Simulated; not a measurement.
# Al2Er, r2SCAN: a self-consistent calculation at fixed positions

Program: an electronic-structure code (development build), plane waves with its own PAW datasets. The cell is a known structure type with other elements put in, at an estimated volume. It was generated, and needn't be a real material.

## Input

Lengths are in Å, energies in eV and positions fractional. Keys for the starting density, mixing and convergence are left out.

```yaml
crystal:
  lattice:
    - [4.316086, 0.0, 0.0]
    - [-2.158043, 3.737841, 0.0]
    - [0.0, 0.0, 4.09379]
  atoms:
    - { symbol: Al, position: [0.3333, 0.6667, 0.5] }
    - { symbol: Al, position: [0.6666, 0.3333, 0.5] }
    - { symbol: Er, position: [0.0, 0.0, 0.0] }
kpoints:
  mp_grid: { grid: [5, 5, 5], shift: [0.0, 0.0, 0.5] }
magnetization:
  spin_polarized: false
scf:
  occupations: { method: cold, width: 0.0272 }
hamiltonian:
  pseudopotentials: { kind: paw }
  xc: r2scan
basis:
  ecutwfc: 500
```

## Result

- Free energy: -13178.2509 eV per cell, -4392.7503 eV per atom (its zero depends on the PAW datasets)
- Energy extrapolated to zero smearing: -13178.2491 eV per cell
- Valence electrons: 28
- k-points at the start of the run: 63 (the crystal's symmetry wasn't imposed)
- Spin: not polarised

Electrons near each atom are the smooth valence density's integral over a sphere (radii in Å: Al 1.40, Er 1.40). The spheres may overlap, only waves up to 11 Å⁻¹ are summed, and the values aren't ionic charges.

| Atom | Electrons |
|---|---|
| Al 1 | 2.25 |
| Al 2 | 2.25 |
| Er 3 | 19.92 |

Long-wave Fourier components of the smooth valence density, as its integral over the cell times exp(-iG·r), in electrons:

| h k l | d, Å | Re | Im |
|---|---|---|---|
| 0 0 1 | 4.094 | 14.6 | 0.00 |
| 0 1 0 | 3.738 | 15.3 | 0.00 |
| 1 0 0 | 3.738 | 15.3 | 0.00 |
| 1 -1 0 | 3.738 | 15.3 | 0.00 |
| 0 1 1 | 2.760 | 14.0 | 0.00 |
| 0 1 -1 | 2.760 | 14.0 | 0.00 |
| 1 0 1 | 2.760 | 14.0 | 0.00 |
| 1 0 -1 | 2.760 | 14.0 | 0.00 |
| 1 -1 1 | 2.760 | 14.0 | 0.00 |
| 1 -1 -1 | 2.760 | 14.0 | 0.00 |
| 1 1 0 | 2.158 | 10.9 | 0.00 |
| 1 -2 0 | 2.158 | 10.9 | 0.00 |
| 2 -1 0 | 2.158 | 10.9 | 0.00 |
| 0 0 2 | 2.047 | 10.5 | 0.00 |

This state isn't known to be the ground state.
